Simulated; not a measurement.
# In3Ce3Pt3, a composed functional: a self-consistent calculation at fixed positions

Program: an electronic-structure code (development build), plane waves with its own PAW datasets. The cell is a known structure type with other elements put in, at an estimated volume. It was generated, and needn't be a real material.

## Input

Lengths are in Å, energies in eV and positions fractional. Keys for the starting density, mixing and convergence are left out.

```yaml
crystal:
  lattice:
    - [3.86209252, 6.68933741, 0.0]
    - [-3.86209252, 6.68933741, 0.0]
    - [0.0, 0.0, 4.02973982]
  atoms:
    - { symbol: In, position: [0.2487, 0.7513, 0.5] }
    - { symbol: In, position: [0.7513, 0.0, 0.5] }
    - { symbol: In, position: [0.0, 0.2487, 0.5] }
    - { symbol: Ce, position: [0.5868, 0.4132, 0.0] }
    - { symbol: Ce, position: [0.4132, 0.0, 0.0] }
    - { symbol: Ce, position: [0.0, 0.5868, 0.0] }
    - { symbol: Pt, position: [0.3333, 0.3334, 0.5] }
    - { symbol: Pt, position: [0.6667, 0.6666, 0.5] }
    - { symbol: Pt, position: [0.0, 0.0, 0.0] }
kpoints:
  mp_grid: { grid: [3, 3, 5], shift: [0.0, 0.0, 0.0] }
magnetization:
  spin_polarized: false
scf:
  occupations: { method: fermi_dirac }
  lower_state_search: standard
hamiltonian:
  pseudopotentials: { kind: paw }
  xc: { exchange: r2scan, correlation: pbe }
basis:
  ecutwfc: 500
```

## Result

- Free energy: -74214.7209 eV per cell, -8246.0801 eV per atom (its zero depends on the PAW datasets)
- Energy extrapolated to zero smearing: -74214.4883 eV per cell
- Valence electrons: 129
- k-points at the start of the run: 12
- Spin: not polarised

Electrons near each atom are the smooth valence density's integral over a sphere (radii in Å: In 1.40, Ce 1.40, Pt 1.40). The spheres may overlap, only waves up to 11 Å⁻¹ are summed, and the values aren't ionic charges.

| Atom | Electrons |
|---|---|
| In 1 | 11.57 |
| In 2 | 11.57 |
| In 3 | 11.57 |
| Ce 4 | 9.28 |
| Ce 5 | 9.28 |
| Ce 6 | 9.28 |
| Pt 7 | 17.03 |
| Pt 8 | 17.03 |
| Pt 9 | 17.09 |

Long-wave Fourier components of the smooth valence density, as its integral over the cell times exp(-iG·r), in electrons:

| h k l | d, Å | Re | Im |
|---|---|---|---|
| 0 1 0 | 6.689 | 4.79 | 0.00 |
| 1 0 0 | 6.689 | 4.80 | 0.00 |
| 1 1 0 | 6.689 | 4.80 | 0.00 |
| 0 0 1 | 4.030 | -21.6 | 0.00 |
| 1 -1 0 | 3.862 | 22.6 | 5.77 |
| 1 2 0 | 3.862 | 22.6 | 5.77 |
| 2 1 0 | 3.862 | 22.6 | -5.77 |
| 0 1 1 | 3.452 | 12.1 | 0.00 |
| 0 1 -1 | 3.452 | 12.1 | 0.00 |
| 1 0 1 | 3.452 | 12.1 | 0.00 |
| 1 0 -1 | 3.452 | 12.1 | 0.00 |
| 1 1 1 | 3.452 | 12.1 | 0.00 |
| 1 1 -1 | 3.452 | 12.1 | 0.00 |
| 0 2 0 | 3.345 | 2.02 | 0.00 |

This state isn't known to be the ground state.
